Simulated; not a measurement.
# Ge2Zn2P4, r2SCAN: a self-consistent calculation at fixed positions

Program: an electronic-structure code (development build), plane waves with its own PAW datasets. The cell is strained, with displaced atoms. It was generated, and needn't be a real material.

## Input

Lengths are in Å, energies in eV and positions fractional. Keys for the starting density, mixing and convergence are left out.

```yaml
crystal:
  lattice:
    - [-0.133256, 5.308801, 0.056254]
    - [5.579917, -0.133256, -0.124056]
    - [2.845569, 2.532342, -5.525661]
  atoms:
    - { symbol: Ge, position: [0.489649, 0.510593, 0.988427] }
    - { symbol: Ge, position: [0.284067, 0.754701, 0.480976] }
    - { symbol: Zn, position: [0.971914, 0.979224, 0.011416] }
    - { symbol: Zn, position: [0.726173, 0.299747, 0.472679] }
    - { symbol: P, position: [0.384996, 0.411471, 0.743759] }
    - { symbol: P, position: [0.619345, 0.094349, 0.2357] }
    - { symbol: P, position: [0.875469, 0.88983, 0.769035] }
    - { symbol: P, position: [0.098175, 0.616527, 0.27954] }
kpoints:
  mp_grid: { grid: [4, 4, 4], shift: [0.5, 0.0, 0.5] }
magnetization:
  spin_polarized: false
scf:
  occupations: { method: fermi_dirac, width: 0.1282 }
  lower_state_search: "off"
hamiltonian:
  pseudopotentials: { kind: paw }
  xc: r2scan
basis:
  ecutwfc: 500
```

## Result

- Free energy: -18293.7931 eV per cell, -2286.7241 eV per atom (its zero depends on the PAW datasets)
- Energy extrapolated to zero smearing: -18293.7893 eV per cell
- Valence electrons: 72
- k-points at the start of the run: 32
- Spin: not polarised

Electrons near each atom are the smooth valence density's integral over a sphere (radii in Å: Ge 1.40, Zn 1.40, P 1.39). The spheres may overlap, only waves up to 11 Å⁻¹ are summed, and the values aren't ionic charges.

| Atom | Electrons |
|---|---|
| Ge 1 | 13.11 |
| Ge 2 | 13.43 |
| Zn 3 | 11.72 |
| Zn 4 | 11.49 |
| P 5 | 4.82 |
| P 6 | 4.85 |
| P 7 | 4.62 |
| P 8 | 4.76 |

Long-wave Fourier components of the smooth valence density, as the integral over the cell of the density times exp(-iG·r), in electrons:

| h k l | d, Å | Re | Im |
|---|---|---|---|
| 0 0 1 | 5.487 | 0.13 | -3.02 |
| 0 1 1 | 5.057 | 2.09 | -1.97 |
| 0 1 0 | 4.882 | -4.32 | 4.91 |
| 1 0 0 | 4.811 | -5.46 | 0.18 |
| 1 0 1 | 4.740 | 2.72 | 1.97 |
| 1 -1 0 | 3.937 | 1.07 | 0.46 |
| 1 1 1 | 3.752 | -0.21 | 6.34 |
| 1 -1 -1 | 3.269 | 37.8 | -7.24 |
| 1 -1 1 | 3.133 | 35.0 | 14.1 |
| 0 1 2 | 3.121 | -3.98 | -0.45 |
| 1 1 2 | 3.120 | 36.0 | -3.25 |
| 1 1 0 | 3.074 | 35.6 | 6.23 |
| 1 0 -1 | 3.038 | 1.25 | 3.54 |
| 0 1 -1 | 2.998 | 1.90 | 1.30 |

This state isn't known to be the ground state.
